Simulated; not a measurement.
# Si4Nd2Ru2, PBE +U: a self-consistent calculation at fixed positions

Program: an electronic-structure code (development build), plane waves with its own PAW datasets. The cell matches entry 2020236 of the Crystallography Open Database, at 0.983 times its volume per atom.

## Input

Lengths are in Å, energies in eV and positions fractional. Keys for the starting density, mixing and convergence are left out.

```yaml
crystal:
  lattice:
    - [4.4360123, 0.0, 0.0]
    - [0.0, 4.02154042, 0.0]
    - [-1.73579113, 0.0, 8.00803614]
  atoms:
    - { symbol: Si, position: [0.03642, 0.25, 0.09074] }
    - { symbol: Si, position: [0.96358, 0.75, 0.90926] }
    - { symbol: Si, position: [0.66571, 0.25, 0.49133] }
    - { symbol: Si, position: [0.33429, 0.75, 0.50867] }
    - { symbol: Nd, position: [0.41301, 0.25, 0.79904] }
    - { symbol: Nd, position: [0.58699, 0.75, 0.20096] }
    - { symbol: Ru, position: [0.11787, 0.25, 0.38695] }
    - { symbol: Ru, position: [0.88213, 0.75, 0.61305] }
kpoints:
  mp_grid: { grid: [4, 5, 3], shift: [0.0, 0.0, 0.5] }
magnetization:
  spin_polarized: true
scf:
  occupations: { method: fermi_dirac }
hamiltonian:
  pseudopotentials: { kind: paw }
  xc: pbe
  hubbard:
    projectors: all-electron-ortho-atomic
    sites:
      - { species: Nd, l: f, u_eff: 4.3 }
      - { species: Ru, l: d, u_eff: 1.98 }
basis:
  ecutwfc: 420
```

## Result

- Free energy: -28964.2725 eV per cell, -3620.5341 eV per atom (its zero depends on the PAW datasets)
- Energy extrapolated to zero smearing: -28964.2199 eV per cell
- Valence electrons: 76
- k-points at the start of the run: 21
- Spin: collinear
- Total spin moment of the cell: about 6.2 μB

Electrons near each atom are the smooth valence density's integral over a sphere (radii in Å: Si 1.40, Nd 1.40, Ru 1.40). The spheres may overlap, only waves up to 11 Å⁻¹ are summed, and the values aren't ionic charges. The spin moments are the program's own, from other spheres that don't overlap.

| Atom | Electrons | Spin moment, μB |
|---|---|---|
| Si 1 | 3.53 | -0.01 |
| Si 2 | 3.53 | -0.01 |
| Si 3 | 4.11 | 0.00 |
| Si 4 | 4.11 | 0.00 |
| Nd 5 | 11.53 | 3.02 |
| Nd 6 | 11.53 | 3.02 |
| Ru 7 | 15.65 | -0.01 |
| Ru 8 | 15.65 | -0.01 |

Long-wave Fourier components of the smooth valence density, as its integral over the cell times exp(-iG·r), in electrons:

| h k l | d, Å | Re | Im |
|---|---|---|---|
| 0 0 1 | 8.008 | -16.1 | 0.00 |
| 1 0 0 | 4.335 | 4.55 | 0.00 |
| 1 0 -1 | 4.204 | -10.8 | 0.00 |
| 0 0 2 | 4.004 | -5.24 | 0.00 |
| 0 1 1 | 3.594 | -1.51 | 0.00 |
| 0 1 -1 | 3.594 | 1.51 | 0.00 |
| 1 0 1 | 3.514 | -14.5 | 0.00 |
| 1 0 -2 | 3.312 | -5.45 | 0.00 |
| 1 1 0 | 2.948 | -18.2 | 0.00 |
| 1 -1 0 | 2.948 | 18.2 | 0.00 |
| 1 1 -1 | 2.906 | 25.8 | 0.00 |
| 1 -1 -1 | 2.906 | -25.8 | 0.00 |
| 0 1 2 | 2.837 | 23.7 | 0.00 |
| 0 1 -2 | 2.837 | -23.7 | 0.00 |

This state isn't known to be the ground state. An open f shell has many self-consistent states, and a run often ends in a higher one.
